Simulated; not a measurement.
# Cl2Si2N2H10, revPBE: a self-consistent calculation at fixed positions

Program: an electronic-structure code (development build), plane waves with its own PAW datasets. The cell is a known structure type with other elements put in, then strained and with its atoms displaced. It was generated, and needn't be a real material.

## Input

Lengths are in Å, energies in eV and positions fractional. Keys for the starting density, mixing and convergence are left out.

```yaml
crystal:
  lattice:
    - [3.5067, 3.136773, 0.057452]
    - [3.411068, -3.02855, 0.050062]
    - [-0.132993, -0.010344, -8.747643]
  atoms:
    - { symbol: Cl, position: [0.661109, 0.358684, 0.151833] }
    - { symbol: Cl, position: [0.340062, 0.633191, 0.653274] }
    - { symbol: Si, position: [0.855795, 0.156659, 0.965745] }
    - { symbol: Si, position: [0.130255, 0.859709, 0.471684] }
    - { symbol: "N", position: [0.106449, 0.88794, 0.049338] }
    - { symbol: "N", position: [0.910182, 0.087629, 0.538714] }
    - { symbol: H, position: [0.973246, 0.313577, 0.906336] }
    - { symbol: H, position: [0.013048, 0.698533, 0.404607] }
    - { symbol: H, position: [0.683081, 0.055712, 0.892203] }
    - { symbol: H, position: [0.327155, 0.988188, 0.393726] }
    - { symbol: H, position: [0.218429, 0.806081, 0.937481] }
    - { symbol: H, position: [0.77387, 0.240752, 0.458023] }
    - { symbol: H, position: [0.012151, 0.738268, 0.1124] }
    - { symbol: H, position: [0.962942, 0.258546, 0.618614] }
    - { symbol: H, position: [0.238496, 0.011216, 0.109363] }
    - { symbol: H, position: [0.740698, 0.00065, 0.621464] }
kpoints:
  mp_grid: { grid: [4, 4, 2], shift: [0.0, 0.5, 0.5] }
magnetization:
  spin_polarized: false
scf:
  occupations: { method: fermi_dirac, width: 0.0428 }
  lower_state_search: "off"
hamiltonian:
  pseudopotentials: { kind: paw }
  xc: revpbe
total_charge: 2
basis:
  ecutwfc: 420
```

## Result

- Free energy: -4372.5366 eV per cell, -273.2835 eV per atom (its zero depends on the PAW datasets)
- Energy extrapolated to zero smearing: -4372.5366 eV per cell
- Valence electrons: 40
- k-points at the start of the run: 16
- Spin: not polarised

Electrons near each atom are the smooth valence density's integral over a sphere (radii in Å: Cl 1.28, Si 1.40, N 1.02, H 0.66). The spheres may overlap, only waves up to 11 Å⁻¹ are summed, and the values aren't ionic charges.

| Atom | Electrons |
|---|---|
| Cl 1 | 6.28 |
| Cl 2 | 6.25 |
| Si 3 | 5.18 |
| Si 4 | 5.71 |
| N 5 | 5.48 |
| N 6 | 5.51 |
| H 7 | 1.01 |
| H 8 | 1.00 |
| H 9 | 0.96 |
| H 10 | 0.81 |
| H 11 | 0.71 |
| H 12 | 0.72 |
| H 13 | 0.90 |
| H 14 | 0.82 |
| H 15 | 0.94 |
| H 16 | 0.65 |

Long-wave Fourier components of the smooth valence density, as its integral over the cell times exp(-iG·r), in electrons:

| h k l | d, Å | Re | Im |
|---|---|---|---|
| 1 0 0 | 4.673 | 6.84 | -0.06 |
| 0 1 0 | 4.531 | 5.28 | -0.05 |
| 0 0 2 | 4.372 | 9.94 | -10.9 |
| 1 0 -1 | 4.160 | -3.52 | 2.33 |
| 1 0 1 | 4.084 | 2.87 | 1.88 |
| 0 1 -1 | 4.054 | 2.07 | -1.85 |
| 0 1 1 | 3.992 | -2.82 | -2.22 |
| 1 1 0 | 3.456 | 19.0 | 0.28 |
| 1 1 -1 | 3.249 | 1.06 | -0.98 |
| 1 0 -2 | 3.228 | 8.96 | -1.31 |
| 1 1 1 | 3.181 | -0.76 | -0.81 |
| 0 1 -2 | 3.176 | 7.82 | -2.22 |
| 1 0 2 | 3.158 | 8.04 | 1.21 |
| 0 1 2 | 3.117 | 8.59 | 2.23 |

This state isn't known to be the ground state.
